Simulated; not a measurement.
# N2Zn2Li4B2O4, r2SCAN: a self-consistent calculation at fixed positions

Program: an electronic-structure code (development build), plane waves with its own PAW datasets. The cell is a stack of two films. It was generated, and needn't be a real material.

## Input

Lengths are in Å, energies in eV and positions fractional. Keys for the starting density, mixing and convergence are left out.

```yaml
crystal:
  lattice:
    - [3.653728, 0.0117, 0.054291]
    - [-1.816366, 3.355217, -0.056315]
    - [0.129706, -0.077664, 8.72778]
  atoms:
    - { symbol: "N", position: [0.336365, 0.93643, 0.114507] }
    - { symbol: "N", position: [0.690666, 0.591738, 0.353874] }
    - { symbol: Zn, position: [0.012939, 0.278832, 0.055667] }
    - { symbol: Zn, position: [0.351559, 0.918218, 0.303037] }
    - { symbol: Li, position: [0.652025, 0.576134, 0.183218] }
    - { symbol: Li, position: [0.030195, 0.272752, 0.422594] }
    - { symbol: Li, position: [0.134685, 0.365445, 0.663673] }
    - { symbol: Li, position: [0.797619, 0.74797, 0.794981] }
    - { symbol: B, position: [0.460403, 0.098155, 0.901757] }
    - { symbol: B, position: [0.473954, 0.021339, 0.536531] }
    - { symbol: O, position: [0.48229, 0.746056, 0.97486] }
    - { symbol: O, position: [0.873526, 0.351778, 0.897581] }
    - { symbol: O, position: [0.310749, 0.059504, 0.739751] }
    - { symbol: O, position: [0.531367, 0.740639, 0.560548] }
kpoints:
  mp_grid: { grid: [6, 5, 2], shift: [0.5, 0.0, 0.0] }
magnetization:
  spin_polarized: false
scf:
  occupations: { method: fermi_dirac }
  lower_state_search: "off"
hamiltonian:
  pseudopotentials: { kind: paw }
  xc: r2scan
total_charge: 1
basis:
  ecutwfc: 500
```

## Result

- Free energy: -10828.8599 eV per cell, -773.4900 eV per atom (its zero depends on the PAW datasets)
- Energy extrapolated to zero smearing: -10828.8039 eV per cell
- Valence electrons: 75
- k-points at the start of the run: 30
- Spin: not polarised

Electrons near each atom are the smooth valence density's integral over a sphere (radii in Å: N 1.02, Zn 1.40, Li 1.40, B 1.15, O 0.95). The spheres may overlap, only waves up to 11 Å⁻¹ are summed, and the values aren't ionic charges.

| Atom | Electrons |
|---|---|
| N 1 | 5.12 |
| N 2 | 4.76 |
| Zn 3 | 13.14 |
| Zn 4 | 12.50 |
| Li 5 | 4.94 |
| Li 6 | 3.38 |
| Li 7 | 4.35 |
| Li 8 | 4.23 |
| B 9 | 4.58 |
| B 10 | 4.34 |
| O 11 | 5.88 |
| O 12 | 6.21 |
| O 13 | 5.85 |
| O 14 | 6.01 |

Long-wave Fourier components of the smooth valence density, as its integral over the cell times exp(-iG·r), in electrons:

| h k l | d, Å | Re | Im |
|---|---|---|---|
| 0 0 1 | 8.724 | 9.78 | -5.88 |
| 0 0 2 | 4.362 | 3.24 | 2.60 |
| 0 1 0 | 3.361 | 6.76 | 1.31 |
| 1 0 0 | 3.218 | -7.26 | -6.76 |
| 1 -1 0 | 3.200 | -10.8 | 6.69 |
| 0 1 -1 | 3.155 | -7.23 | -6.97 |
| 0 1 1 | 3.118 | 2.39 | -11.6 |
| 1 -1 1 | 3.039 | -7.40 | 10.9 |
| 1 0 1 | 3.037 | 6.34 | 4.08 |
| 1 0 -1 | 3.002 | 12.3 | -1.49 |
| 1 -1 -1 | 2.971 | -3.54 | 1.89 |
| 0 0 3 | 2.908 | 10.8 | -1.50 |
| 0 1 -2 | 2.685 | -4.81 | -4.03 |
| 0 1 2 | 2.640 | -10.3 | -5.17 |

This state isn't known to be the ground state.
